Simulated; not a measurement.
# TmB6, PBE: a self-consistent calculation at fixed positions

Program: an electronic-structure code (development build), plane waves with its own PAW datasets. The cell is a known structure type with other elements put in, at an estimated volume. It was generated, and needn't be a real material.

## Input

Lengths are in Å, energies in eV and positions fractional. Keys for the starting density, mixing and convergence are left out.

```yaml
crystal:
  lattice:
    - [3.97872379, 0.0, 0.0]
    - [0.0, 3.97872379, 0.0]
    - [0.0, 0.0, 3.97872379]
  atoms:
    - { symbol: Tm, position: [0.5, 0.5, 0.5] }
    - { symbol: B, position: [0.0, 0.0, 0.2972] }
    - { symbol: B, position: [0.0, 0.0, 0.7028] }
    - { symbol: B, position: [0.2972, 0.0, 0.0] }
    - { symbol: B, position: [0.7028, 0.0, 0.0] }
    - { symbol: B, position: [0.0, 0.2972, 0.0] }
    - { symbol: B, position: [0.0, 0.7028, 0.0] }
kpoints:
  mp_grid: { grid: [5, 5, 5], shift: [0.0, 0.0, 0.0] }
magnetization:
  spin_polarized: true
scf:
  occupations: { method: fermi_dirac, width: 0.022 }
hamiltonian:
  pseudopotentials: { kind: paw }
  xc: pbe
basis:
  ecutwfc: 420
```

## Result

- Free energy: -13849.5843 eV per cell, -1978.5120 eV per atom (its zero depends on the PAW datasets)
- Energy extrapolated to zero smearing: -13849.5807 eV per cell
- Valence electrons: 41
- k-points at the start of the run: 63 (the crystal's symmetry wasn't imposed)
- Spin: collinear
- Total spin moment of the cell: about 1.1 μB

Electrons near each atom are the smooth valence density's integral over a sphere (radii in Å: Tm 1.40, B 1.15). The spheres may overlap, only waves up to 11 Å⁻¹ are summed, and the values aren't ionic charges. The spin moments are the program's own, from other spheres that don't overlap.

| Atom | Electrons | Spin moment, μB |
|---|---|---|
| Tm 1 | 20.77 | 1.18 |
| B 2 | 3.96 | 0.00 |
| B 3 | 3.96 | 0.00 |
| B 4 | 3.96 | 0.00 |
| B 5 | 3.96 | 0.00 |
| B 6 | 3.96 | 0.00 |
| B 7 | 3.96 | 0.00 |

Long-wave Fourier components of the smooth valence density, as its integral over the cell times exp(-iG·r), in electrons:

| h k l | d, Å | Re | Im |
|---|---|---|---|
| 0 0 1 | 3.979 | -11.2 | 0.00 |
| 0 1 0 | 3.979 | -11.2 | 0.00 |
| 1 0 0 | 3.979 | -11.2 | 0.00 |
| 0 1 1 | 2.813 | 16.3 | 0.00 |
| 0 1 -1 | 2.813 | 16.3 | 0.00 |
| 1 0 1 | 2.813 | 16.3 | 0.00 |
| 1 0 -1 | 2.813 | 16.3 | 0.00 |
| 1 1 0 | 2.813 | 16.3 | 0.00 |
| 1 -1 0 | 2.813 | 16.3 | 0.00 |
| 1 1 1 | 2.297 | -14.8 | 0.00 |
| 1 1 -1 | 2.297 | -14.8 | 0.00 |
| 1 -1 1 | 2.297 | -14.8 | 0.00 |
| 1 -1 -1 | 2.297 | -14.8 | 0.00 |
| 0 0 2 | 1.989 | 12.9 | 0.00 |

This state isn't known to be the ground state. An open f shell has many self-consistent states, and a run often ends in a higher one.
